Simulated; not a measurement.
# HgCe, a composed functional: a self-consistent calculation at fixed positions

Program: an electronic-structure code (development build), plane waves with its own PAW datasets. The cell is a known structure type with other elements put in, at an estimated volume. It was generated, and needn't be a real material.

## Input

Lengths are in Å, energies in eV and positions fractional. Keys for the starting density, mixing and convergence are left out.

```yaml
crystal:
  lattice:
    - [3.765006, 0.0, 0.0]
    - [0.0, 3.765006, 0.0]
    - [0.0, 0.0, 3.765006]
  atoms:
    - { symbol: Hg, position: [0.5, 0.5, 0.5] }
    - { symbol: Ce, position: [0.0, 0.0, 0.0] }
kpoints:
  mp_grid: { grid: [3, 3, 3], shift: [0, 0, 0] }
magnetization:
  spin_polarized: false
scf:
  occupations: { method: fermi_dirac }
hamiltonian:
  pseudopotentials: { kind: paw }
  xc: { exchange: pbe, correlation: pbe, exx: { coeff: 0.441 } }
basis:
  ecutwfc: 420
```

## Result

The hybrid ran on the mesh above. Its free energy and density were then corrected to a 5×5×5 mesh, by adding the change that a PBE run showed between the two meshes.

- Free energy: -20393.2914 eV per cell, -10196.6457 eV per atom (its zero depends on the PAW datasets)
- Valence electrons: 32
- k-points at the start of the run: 4
- Spin: not polarised

Electrons near each atom are the smooth valence density's integral over a sphere (radii in Å: Hg 1.40, Ce 1.40). The spheres may overlap, only waves up to 11 Å⁻¹ are summed, and the values aren't ionic charges.

| Atom | Electrons |
|---|---|
| Hg 1 | 18.71 |
| Ce 2 | 9.08 |

Long-wave Fourier components of the smooth valence density, as its integral over the cell times exp(-iG·r), in electrons:

| h k l | d, Å | Re | Im |
|---|---|---|---|
| 0 0 1 | 3.765 | -8.66 | 0.00 |
| 0 1 0 | 3.765 | -8.66 | 0.00 |
| 1 0 0 | 3.765 | -8.66 | 0.00 |
| 0 1 1 | 2.662 | 14.5 | 0.00 |
| 0 1 -1 | 2.662 | 14.5 | 0.00 |
| 1 0 1 | 2.662 | 14.5 | 0.00 |
| 1 0 -1 | 2.662 | 14.5 | 0.00 |
| 1 1 0 | 2.662 | 14.5 | 0.00 |
| 1 -1 0 | 2.662 | 14.5 | 0.00 |
| 1 1 1 | 2.174 | -6.73 | 0.00 |
| 1 1 -1 | 2.174 | -6.73 | 0.00 |
| 1 -1 1 | 2.174 | -6.73 | 0.00 |
| 1 -1 -1 | 2.174 | -6.73 | 0.00 |
| 0 0 2 | 1.883 | 8.02 | 0.00 |

A later search on this cell and these settings reached a lower state, so the state above isn't the ground state.
